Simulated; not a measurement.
# PrO3Co, PBE: a self-consistent calculation at fixed positions

Program: an electronic-structure code (development build), plane waves with its own PAW datasets. The cell matches entry 4124853 of the Crystallography Open Database, at 0.999 times its volume per atom.

## Input

Lengths are in Å, energies in eV and positions fractional. Keys for the starting density, mixing and convergence are left out.

```yaml
crystal:
  lattice:
    - [3.77896, 0.0, 0.0]
    - [0.0, 3.77896, 0.0]
    - [0.0, 0.0, 3.77896]
  atoms:
    - { symbol: Pr, position: [0.0, 0.0, 0.0] }
    - { symbol: O, position: [0.5, 0.5, 0.0] }
    - { symbol: O, position: [0.0, 0.5, 0.5] }
    - { symbol: O, position: [0.5, 0.0, 0.5] }
    - { symbol: Co, position: [0.5, 0.5, 0.5] }
kpoints:
  mp_grid: { grid: [5, 5, 5], shift: [0.5, 0.5, 0.5] }
magnetization:
  spin_polarized: false
scf:
  occupations: { method: fermi_dirac }
  lower_state_search: "off"
hamiltonian:
  pseudopotentials: { kind: paw }
  xc: pbe
basis:
  ecutwfc: 420
```

## Result

- Free energy: -13765.6247 eV per cell, -2753.1249 eV per atom (its zero depends on the PAW datasets)
- Energy extrapolated to zero smearing: -13765.3875 eV per cell
- Valence electrons: 48
- k-points at the start of the run: 10
- Spin: not polarised

Electrons near each atom are the smooth valence density's integral over a sphere (radii in Å: Pr 1.40, O 0.95, Co 1.39). The spheres may overlap, only waves up to 11 Å⁻¹ are summed, and the values aren't ionic charges.

| Atom | Electrons |
|---|---|
| Pr 1 | 10.29 |
| O 2 | 5.69 |
| O 3 | 5.69 |
| O 4 | 5.69 |
| Co 5 | 18.15 |

Long-wave Fourier components of the smooth valence density, as the integral over the cell of the density times exp(-iG·r), in electrons:

| h k l | d, Å | Re | Im |
|---|---|---|---|
| 0 0 1 | 3.779 | -11.5 | 0.00 |
| 0 1 0 | 3.779 | -11.5 | 0.00 |
| 1 0 0 | 3.779 | -11.5 | 0.00 |
| 0 1 1 | 2.672 | 12.2 | 0.00 |
| 0 1 -1 | 2.672 | 12.2 | 0.00 |
| 1 0 1 | 2.672 | 12.2 | 0.00 |
| 1 0 -1 | 2.672 | 12.2 | 0.00 |
| 1 1 0 | 2.672 | 12.2 | 0.00 |
| 1 -1 0 | 2.672 | 12.2 | 0.00 |
| 1 1 1 | 2.182 | 2.94 | 0.00 |
| 1 1 -1 | 2.182 | 2.94 | 0.00 |
| 1 -1 1 | 2.182 | 2.94 | 0.00 |
| 1 -1 -1 | 2.182 | 2.94 | 0.00 |
| 0 0 2 | 1.889 | 19.3 | 0.00 |

This state isn't known to be the ground state. Spin polarisation was switched off, and a magnetic state may lie much lower.
